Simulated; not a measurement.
# Sm2Ni2Al7, r2SCAN: a self-consistent calculation at fixed positions

Program: an electronic-structure code (development build), plane waves with its own PAW datasets. The cell is a crystal's, with a point defect. It was generated, and needn't be a real material.

## Input

Lengths are in Å, energies in eV and positions fractional. Keys for the starting density, mixing and convergence are left out.

```yaml
crystal:
  lattice:
    - [4.168072, -0.011706, -0.008005]
    - [2.106308, -7.892616, 0.005514]
    - [0.012922, 0.008074, -6.729507]
  atoms:
    - { symbol: Sm, position: [0.392388, 0.235957, 0.727067] }
    - { symbol: Sm, position: [0.597283, 0.750282, 0.2589] }
    - { symbol: Ni, position: [0.761089, 0.536995, 0.765501] }
    - { symbol: Ni, position: [0.272428, 0.463324, 0.257156] }
    - { symbol: Al, position: [0.190523, 0.605996, 0.947104] }
    - { symbol: Al, position: [0.791323, 0.380209, 0.427418] }
    - { symbol: Al, position: [0.211743, 0.611988, 0.551472] }
    - { symbol: Al, position: [0.551941, 0.852682, 0.7085] }
    - { symbol: Al, position: [0.396783, 0.159056, 0.24509] }
    - { symbol: Al, position: [0.000851, 0.995205, 0.996733] }
    - { symbol: Al, position: [0.994698, 0.00083, 0.513997] }
kpoints:
  mp_grid: { grid: [5, 3, 3], shift: [0.0, 0.5, 0.5] }
magnetization:
  spin_polarized: false
scf:
  occupations: { method: fermi_dirac }
  lower_state_search: standard
hamiltonian:
  pseudopotentials: { kind: paw }
  xc: r2scan
basis:
  ecutwfc: 500
```

## Result

- Free energy: -31982.8868 eV per cell, -2907.5352 eV per atom (its zero depends on the PAW datasets)
- Energy extrapolated to zero smearing: -31982.6796 eV per cell
- Valence electrons: 89
- k-points at the start of the run: 23
- Spin: not polarised

Electrons near each atom are the smooth valence density's integral over a sphere (radii in Å: Sm 1.40, Ni 1.38, Al 1.40). The spheres may overlap, only waves up to 11 Å⁻¹ are summed, and the values aren't ionic charges.

| Atom | Electrons |
|---|---|
| Sm 1 | 13.71 |
| Sm 2 | 13.73 |
| Ni 3 | 17.70 |
| Ni 4 | 17.87 |
| Al 5 | 2.20 |
| Al 6 | 2.16 |
| Al 7 | 2.28 |
| Al 8 | 2.04 |
| Al 9 | 1.96 |
| Al 10 | 1.82 |
| Al 11 | 1.98 |

Long-wave Fourier components of the smooth valence density, as its integral over the cell times exp(-iG·r), in electrons:

| h k l | d, Å | Re | Im |
|---|---|---|---|
| 0 1 0 | 7.887 | -30.2 | 1.44 |
| 0 0 1 | 6.729 | -4.35 | 0.41 |
| 0 1 -1 | 5.125 | -13.5 | 1.17 |
| 0 1 1 | 5.113 | 13.2 | 3.44 |
| 1 1 0 | 4.035 | -18.1 | 0.55 |
| 1 0 0 | 4.024 | -17.3 | -1.93 |
| 0 2 0 | 3.943 | 7.93 | -2.92 |
| 1 1 1 | 3.466 | 13.8 | -5.71 |
| 1 0 1 | 3.460 | -15.2 | 5.43 |
| 1 1 -1 | 3.456 | -12.6 | 2.16 |
| 1 0 -1 | 3.447 | 19.0 | -1.69 |
| 0 2 -1 | 3.406 | -11.4 | -2.02 |
| 0 2 1 | 3.399 | 16.7 | -1.00 |
| 0 0 2 | 3.365 | -45.3 | 2.37 |

This state isn't known to be the ground state.
